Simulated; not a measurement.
# I2Cs2O8, a composed functional: a self-consistent calculation at fixed positions

Program: an electronic-structure code (development build), plane waves with its own PAW datasets. The cell is a known structure type with other elements put in, then strained and with its atoms displaced. It was generated, and needn't be a real material. It carries a charge of -1 e.

## Input

Lengths are in Å, energies in eV and positions fractional. Keys for the starting density, mixing and convergence are left out.

```yaml
crystal:
  lattice:
    - [0.016999, 5.623618, -0.026004]
    - [5.622519, 0.016999, -0.039532]
    - [2.864006, 2.849414, -6.557492]
  atoms:
    - { symbol: I, position: [0.989859, 0.996219, 0.01072] }
    - { symbol: I, position: [0.748246, 0.252974, 0.499642] }
    - { symbol: Cs, position: [0.500513, 0.506614, 0.994526] }
    - { symbol: Cs, position: [0.251085, 0.746895, 0.504033] }
    - { symbol: O, position: [0.217952, 0.844274, 0.841665] }
    - { symbol: O, position: [0.594587, 0.181258, 0.33814] }
    - { symbol: O, position: [0.937569, 0.312874, 0.829889] }
    - { symbol: O, position: [0.063689, 0.478623, 0.333968] }
    - { symbol: O, position: [0.525454, 0.398603, 0.657945] }
    - { symbol: O, position: [0.157163, 0.067481, 0.154625] }
    - { symbol: O, position: [0.82071, 0.936002, 0.654859] }
    - { symbol: O, position: [0.680945, 0.763067, 0.167163] }
kpoints:
  mp_grid: { grid: [4, 4, 3], shift: [0.5, 0.0, 0.5] }
magnetization:
  spin_polarized: false
scf:
  occupations: { method: fermi_dirac }
  lower_state_search: "off"
hamiltonian:
  pseudopotentials: { kind: paw }
  xc: { exchange: r2scan, correlation: pbesol }
total_charge: -1
basis:
  ecutwfc: 500
```

## Result

- Free energy: -31004.2557 eV per cell, -2583.6880 eV per atom (its zero depends on the PAW datasets)
- Energy extrapolated to zero smearing: -31004.1689 eV per cell
- Valence electrons: 101
- k-points at the start of the run: 24
- Spin: not polarised

Electrons near each atom are the smooth valence density's integral over a sphere (radii in Å: I 1.40, Cs 1.40, O 0.95). The spheres may overlap, only waves up to 11 Å⁻¹ are summed, and the values aren't ionic charges.

| Atom | Electrons |
|---|---|
| I 1 | 15.94 |
| I 2 | 16.00 |
| Cs 3 | 6.84 |
| Cs 4 | 6.84 |
| O 5 | 5.68 |
| O 6 | 5.67 |
| O 7 | 5.68 |
| O 8 | 5.70 |
| O 9 | 5.75 |
| O 10 | 5.73 |
| O 11 | 5.70 |
| O 12 | 5.72 |

Long-wave Fourier components of the smooth valence density, as the integral over the cell of the density times exp(-iG·r), in electrons:

| h k l | d, Å | Re | Im |
|---|---|---|---|
| 0 0 1 | 6.524 | -0.32 | -0.75 |
| 0 1 1 | 5.189 | 12.0 | 11.4 |
| 1 0 1 | 5.181 | 12.1 | -11.7 |
| 1 0 0 | 5.147 | 11.6 | 12.2 |
| 0 1 0 | 5.138 | 11.0 | -11.0 |
| 1 1 1 | 3.988 | -0.22 | 0.56 |
| 1 -1 0 | 3.964 | 0.18 | -0.14 |
| 0 1 2 | 3.463 | 12.4 | -12.9 |
| 1 0 2 | 3.455 | 11.3 | 10.6 |
| 1 1 2 | 3.427 | 30.6 | -0.27 |
| 1 0 -1 | 3.425 | 12.1 | -12.1 |
| 0 1 -1 | 3.417 | 11.8 | 13.1 |
| 1 -1 -1 | 3.393 | 30.0 | 1.03 |
| 1 -1 1 | 3.383 | 30.2 | -0.16 |

This state isn't known to be the ground state.
